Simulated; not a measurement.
# LiIrI6, r2SCAN: a self-consistent calculation at fixed positions

Program: an electronic-structure code (development build), plane waves with its own PAW datasets. The cell is a known structure type with other elements put in, then strained and with its atoms displaced. It was generated, and needn't be a real material.

## Input

Lengths are in Å, energies in eV and positions fractional. Keys for the starting density, mixing and convergence are left out.

```yaml
crystal:
  lattice:
    - [3.747538, 6.416561, 0.023666]
    - [-3.679708, 6.3774, 0.068819]
    - [-3.742836, 2.160657, 6.650569]
  atoms:
    - { symbol: Li, position: [0.486997, 0.993123, 0.502849] }
    - { symbol: Ir, position: [0.003959, 0.003898, 0.983256] }
    - { symbol: I, position: [0.240333, 0.136757, 0.757015] }
    - { symbol: I, position: [0.641497, 0.492113, 0.741336] }
    - { symbol: I, position: [0.873922, 0.913488, 0.745851] }
    - { symbol: I, position: [0.761624, 0.865198, 0.255995] }
    - { symbol: I, position: [0.354657, 0.515226, 0.249379] }
    - { symbol: I, position: [0.141347, 0.087068, 0.249093] }
kpoints:
  mp_grid: { grid: [3, 4, 3], shift: [0.0, 0.0, 0.5] }
magnetization:
  spin_polarized: false
scf:
  occupations: { method: fermi_dirac }
  lower_state_search: "off"
hamiltonian:
  pseudopotentials: { kind: paw }
  xc: r2scan
basis:
  ecutwfc: 500
```

## Result

- Free energy: -57323.6648 eV per cell, -7165.4581 eV per atom (its zero depends on the PAW datasets)
- Energy extrapolated to zero smearing: -57323.4825 eV per cell
- Valence electrons: 122
- k-points at the start of the run: 19
- Spin: not polarised

Electrons near each atom are the smooth valence density's integral over a sphere (radii in Å: Li 1.40, Ir 1.40, I 1.40). The spheres may overlap, only waves up to 11 Å⁻¹ are summed, and the values aren't ionic charges.

| Atom | Electrons |
|---|---|
| Li 1 | 2.52 |
| Ir 2 | 15.72 |
| I 3 | 15.03 |
| I 4 | 15.05 |
| I 5 | 15.06 |
| I 6 | 14.99 |
| I 7 | 15.03 |
| I 8 | 15.03 |

Long-wave Fourier components of the smooth valence density, as its integral over the cell times exp(-iG·r), in electrons:

| h k l | d, Å | Re | Im |
|---|---|---|---|
| 0 0 1 | 6.612 | 11.5 | 1.55 |
| 1 0 0 | 6.130 | 15.6 | -1.73 |
| 0 1 1 | 6.117 | 21.7 | -0.16 |
| 1 1 0 | 6.062 | 16.7 | -1.28 |
| 1 0 -1 | 5.417 | 31.4 | -4.29 |
| 1 1 1 | 5.411 | 28.7 | 1.34 |
| 0 1 0 | 5.330 | 30.7 | 0.26 |
| 0 1 2 | 3.953 | 1.59 | 3.95 |
| 1 0 1 | 3.925 | 1.28 | -0.22 |
| 1 1 -1 | 3.892 | 2.07 | -2.91 |
| 2 1 0 | 3.715 | -14.7 | 1.29 |
| 1 -1 -1 | 3.713 | -13.9 | -2.26 |
| 1 2 1 | 3.681 | -25.6 | 1.65 |
| 1 1 2 | 3.393 | 5.25 | -0.56 |

This state isn't known to be the ground state.
